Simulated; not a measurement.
# Cr, RPBE: a self-consistent calculation at fixed positions

Program: an electronic-structure code (development build), plane waves with its own PAW datasets. The system is an isolated atom, molecule or cluster in a periodic box.

## Input

Lengths are in Å, energies in eV and positions fractional. Keys for the starting density, mixing and convergence are left out.

```yaml
crystal:
  lattice:
    - [8.576304, 0.0, 0.0]
    - [0.0, 11.645221, 0.0]
    - [0.0, 0.0, 11.294923]
  atoms:
    - { symbol: Cr, position: [0.206442, 0.442862, 0.318198] }
kpoints:
  mp_grid: { grid: [1, 1, 1], shift: [0.0, 0.0, 0.0] }
magnetization:
  spin_polarized: false
scf:
  occupations: { method: fermi_dirac }
  lower_state_search: "off"
hamiltonian:
  pseudopotentials: { kind: paw }
  xc: rpbe
basis:
  ecutwfc: 420
```

## Result

- Free energy: -3374.3409 eV per cell, -3374.3409 eV per atom (its zero depends on the PAW datasets)
- Energy extrapolated to zero smearing: -3373.9407 eV per cell
- Valence electrons: 14
- k-points at the start of the run: 1
- Spin: not polarised

Electrons near each atom are the smooth valence density's integral over a sphere (radii in Å: Cr 1.40). The spheres may overlap, only waves up to 11 Å⁻¹ are summed, and the values aren't ionic charges.

| Atom | Electrons |
|---|---|
| Cr 1 | 12.56 |

Long-wave Fourier components of the smooth valence density, as its integral over the cell times exp(-iG·r), in electrons:

| h k l | d, Å | Re | Im |
|---|---|---|---|
| 0 1 0 | 11.645 | -12.6 | -4.73 |
| 0 0 1 | 11.295 | -5.59 | -12.2 |
| 1 0 0 | 8.576 | 3.53 | -12.6 |
| 0 1 1 | 8.108 | 0.90 | 13.0 |
| 0 1 -1 | 8.108 | 9.20 | -9.16 |
| 1 1 0 | 6.906 | -7.47 | 10.2 |
| 1 -1 0 | 6.906 | 1.08 | 12.6 |
| 1 0 1 | 6.830 | -12.5 | 1.95 |
| 1 0 -1 | 6.830 | 9.63 | 8.15 |
| 1 1 1 | 5.892 | 12.0 | 2.48 |
| 1 1 -1 | 5.892 | -5.97 | -10.7 |
| 1 -1 1 | 5.892 | 10.7 | -6.01 |
| 1 -1 -1 | 5.892 | -11.5 | -4.11 |
| 0 2 0 | 5.823 | 9.19 | 8.03 |

This state isn't known to be the ground state.
